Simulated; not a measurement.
# YTe2, r2SCAN: a self-consistent calculation at fixed positions

Program: an electronic-structure code (development build), plane waves with its own PAW datasets. The cell is a known structure type with other elements put in, at an estimated volume. It was generated, and needn't be a real material.

## Input

Lengths are in Å, energies in eV and positions fractional. Keys for the starting density, mixing and convergence are left out.

```yaml
crystal:
  lattice:
    - [3.984177, 0.0, 0.0]
    - [-1.992089, 3.450399, 0.0]
    - [0.0, 0.0, 6.903162]
  atoms:
    - { symbol: "Y", position: [0.0, 0.0, 0.0] }
    - { symbol: Te, position: [0.3333, 0.6667, 0.25] }
    - { symbol: Te, position: [0.6667, 0.3333, 0.75] }
kpoints:
  mp_grid: { grid: [5, 5, 3], shift: [0.0, 0.0, 0.0] }
magnetization:
  spin_polarized: false
scf:
  occupations: { method: methfessel_paxton, width: 0.1297 }
  lower_state_search: "off"
hamiltonian:
  pseudopotentials: { kind: paw }
  xc: r2scan
basis:
  ecutwfc: 500
```

## Result

- Free energy: -17852.3558 eV per cell, -5950.7853 eV per atom (its zero depends on the PAW datasets)
- Energy extrapolated to zero smearing: -17852.3564 eV per cell
- Valence electrons: 43
- k-points at the start of the run: 24
- Spin: not polarised

Electrons near each atom are the smooth valence density's integral over a sphere (radii in Å: Y 1.40, Te 1.40). The spheres may overlap, only waves up to 11 Å⁻¹ are summed, and the values aren't ionic charges.

| Atom | Electrons |
|---|---|
| Y 1 | 9.08 |
| Te 2 | 14.23 |
| Te 3 | 14.23 |

Long-wave Fourier components of the smooth valence density, as the integral over the cell of the density times exp(-iG·r), in electrons:

| h k l | d, Å | Re | Im |
|---|---|---|---|
| 0 0 1 | 6.903 | 9.20 | 0.00 |
| 0 0 2 | 3.452 | -14.9 | 0.00 |
| 1 -1 0 | 3.450 | -4.47 | 0.00 |
| 0 1 0 | 3.450 | -4.46 | 0.00 |
| 1 0 0 | 3.450 | -4.46 | 0.00 |
| 1 -1 1 | 3.086 | 22.1 | 0.00 |
| 1 -1 -1 | 3.086 | -11.3 | 0.00 |
| 0 1 1 | 3.086 | 22.1 | 0.00 |
| 0 1 -1 | 3.086 | -11.3 | 0.00 |
| 1 0 1 | 3.086 | -11.3 | 0.00 |
| 1 0 -1 | 3.086 | 22.1 | 0.00 |
| 1 -1 2 | 2.440 | 11.8 | 0.00 |
| 1 -1 -2 | 2.440 | 11.5 | 0.00 |
| 0 1 2 | 2.440 | 11.8 | 0.00 |

This state isn't known to be the ground state.
